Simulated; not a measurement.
# Yb2Cl2O4H4, PBE: a self-consistent calculation at fixed positions

Program: an electronic-structure code (development build), plane waves with its own PAW datasets. The cell is strained, with displaced atoms. It was generated, and needn't be a real material.

## Input

Lengths are in Å, energies in eV and positions fractional. Keys for the starting density, mixing and convergence are left out.

```yaml
crystal:
  lattice:
    - [6.472628, -0.097056, 0.130838]
    - [-0.055435, 3.467203, -0.018284]
    - [-1.68684, -0.005406, 6.380817]
  atoms:
    - { symbol: Yb, position: [0.277519, 0.248, 0.108923] }
    - { symbol: Yb, position: [0.713003, 0.761413, 0.887628] }
    - { symbol: Cl, position: [0.223735, 0.744662, 0.424215] }
    - { symbol: Cl, position: [0.766183, 0.242102, 0.573314] }
    - { symbol: O, position: [0.111468, 0.75405, 0.908545] }
    - { symbol: O, position: [0.899242, 0.25808, 0.09425] }
    - { symbol: H, position: [0.127215, 0.759498, 0.768853] }
    - { symbol: H, position: [0.870053, 0.257689, 0.233855] }
    - { symbol: O, position: [0.53952, 0.750956, 0.15099] }
    - { symbol: O, position: [0.454829, 0.264411, 0.838158] }
    - { symbol: H, position: [0.653483, 0.749065, 0.300655] }
    - { symbol: H, position: [0.350168, 0.247582, 0.697099] }
kpoints:
  mp_grid: { grid: [3, 5, 3], shift: [0.5, 0.0, 0.0] }
magnetization:
  spin_polarized: false
scf:
  occupations: { method: gaussian, width: 0.231 }
  lower_state_search: "off"
hamiltonian:
  pseudopotentials: { kind: paw }
  xc: pbe
basis:
  ecutwfc: 420
```

## Result

- Free energy: -32093.4104 eV per cell, -2674.4509 eV per atom (its zero depends on the PAW datasets)
- Energy extrapolated to zero smearing: -32093.1696 eV per cell
- Valence electrons: 90
- k-points at the start of the run: 23
- Spin: not polarised

Electrons near each atom are the smooth valence density's integral over a sphere (radii in Å: Yb 1.40, Cl 1.28, O 0.95, H 0.66). The spheres may overlap, only waves up to 11 Å⁻¹ are summed, and the values aren't ionic charges.

| Atom | Electrons |
|---|---|
| Yb 1 | 21.98 |
| Yb 2 | 21.96 |
| Cl 3 | 6.24 |
| Cl 4 | 6.24 |
| O 5 | 5.89 |
| O 6 | 5.84 |
| H 7 | 1.09 |
| H 8 | 1.01 |
| O 9 | 5.77 |
| O 10 | 5.82 |
| H 11 | 0.79 |
| H 12 | 0.94 |

Long-wave Fourier components of the smooth valence density, as its integral over the cell times exp(-iG·r), in electrons:

| h k l | d, Å | Re | Im |
|---|---|---|---|
| 0 0 1 | 6.413 | 37.7 | 0.40 |
| 1 0 0 | 6.289 | -8.85 | -0.69 |
| 1 0 -1 | 5.137 | 16.3 | 0.51 |
| 1 0 1 | 4.039 | -25.6 | -2.04 |
| 0 1 0 | 3.466 | 1.04 | -0.01 |
| 0 0 2 | 3.207 | 8.89 | -0.09 |
| 1 0 -2 | 3.176 | 24.5 | 0.10 |
| 2 0 0 | 3.144 | -28.1 | -2.15 |
| 2 0 -1 | 3.131 | -19.5 | -1.02 |
| 1 -1 0 | 3.078 | 21.9 | 2.07 |
| 0 1 -1 | 3.061 | 16.0 | -0.55 |
| 0 1 1 | 3.037 | -14.5 | 0.75 |
| 1 1 0 | 2.995 | -21.8 | 0.17 |
| 1 -1 -1 | 2.899 | 19.6 | 0.94 |

This state isn't known to be the ground state.
